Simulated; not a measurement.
# PtK2Br6, PBE: a self-consistent calculation at fixed positions

Program: an electronic-structure code (development build), plane waves with its own PAW datasets. The cell is strained, with displaced atoms. It was generated, and needn't be a real material.

## Input

Lengths are in Å, energies in eV and positions fractional. Keys for the starting density, mixing and convergence are left out.

```yaml
crystal:
  lattice:
    - [-0.007763, 5.267231, 5.270823]
    - [5.255799, -0.007012, 5.270072]
    - [5.243412, 5.254092, 0.005375]
  atoms:
    - { symbol: Pt, position: [0.975556, 0.00248, 0.009417] }
    - { symbol: K, position: [0.250498, 0.253889, 0.248387] }
    - { symbol: K, position: [0.748574, 0.762352, 0.739908] }
    - { symbol: Br, position: [0.759329, 0.245225, 0.232495] }
    - { symbol: Br, position: [0.235685, 0.744954, 0.260312] }
    - { symbol: Br, position: [0.259779, 0.7619, 0.762286] }
    - { symbol: Br, position: [0.762329, 0.238719, 0.757056] }
    - { symbol: Br, position: [0.240986, 0.250054, 0.752306] }
    - { symbol: Br, position: [0.741536, 0.764042, 0.268555] }
kpoints:
  mp_grid: { grid: [3, 3, 3], shift: [0.0, 0.5, 0.0] }
magnetization:
  spin_polarized: false
scf:
  occupations: { method: fermi_dirac, width: 0.0131 }
  lower_state_search: "off"
hamiltonian:
  pseudopotentials: { kind: paw }
  xc: pbe
basis:
  ecutwfc: 420
```

## Result

- Free energy: -32306.2775 eV per cell, -3589.5864 eV per atom (its zero depends on the PAW datasets)
- Energy extrapolated to zero smearing: -32306.2775 eV per cell
- Valence electrons: 78
- k-points at the start of the run: 14
- Spin: not polarised

Electrons near each atom are the smooth valence density's integral over a sphere (radii in Å: Pt 1.40, K 1.40, Br 1.40). The spheres may overlap, only waves up to 11 Å⁻¹ are summed, and the values aren't ionic charges.

| Atom | Electrons |
|---|---|
| Pt 1 | 16.86 |
| K 2 | 7.78 |
| K 3 | 7.78 |
| Br 4 | 6.09 |
| Br 5 | 6.00 |
| Br 6 | 6.04 |
| Br 7 | 6.08 |
| Br 8 | 5.99 |
| Br 9 | 6.06 |

Long-wave Fourier components of the smooth valence density, as its integral over the cell times exp(-iG·r), in electrons:

| h k l | d, Å | Re | Im |
|---|---|---|---|
| 1 0 0 | 6.084 | 16.3 | 2.29 |
| 0 1 0 | 6.083 | 17.4 | -0.26 |
| 1 1 1 | 6.072 | 19.1 | 1.00 |
| 0 0 1 | 6.064 | 15.6 | -0.86 |
| 1 1 0 | 5.268 | 11.1 | 2.38 |
| 1 0 1 | 5.264 | 11.2 | 0.80 |
| 0 1 1 | 5.253 | 11.2 | -2.04 |
| 2 1 1 | 3.726 | 16.1 | 1.81 |
| 1 -1 0 | 3.726 | 16.2 | 4.21 |
| 1 2 1 | 3.721 | 16.7 | 1.95 |
| 0 1 -1 | 3.721 | 16.3 | -1.80 |
| 1 0 -1 | 3.718 | 16.2 | 2.41 |
| 1 1 2 | 3.711 | 16.5 | 0.43 |
| 2 0 1 | 3.178 | 10.1 | 2.90 |

This state isn't known to be the ground state.
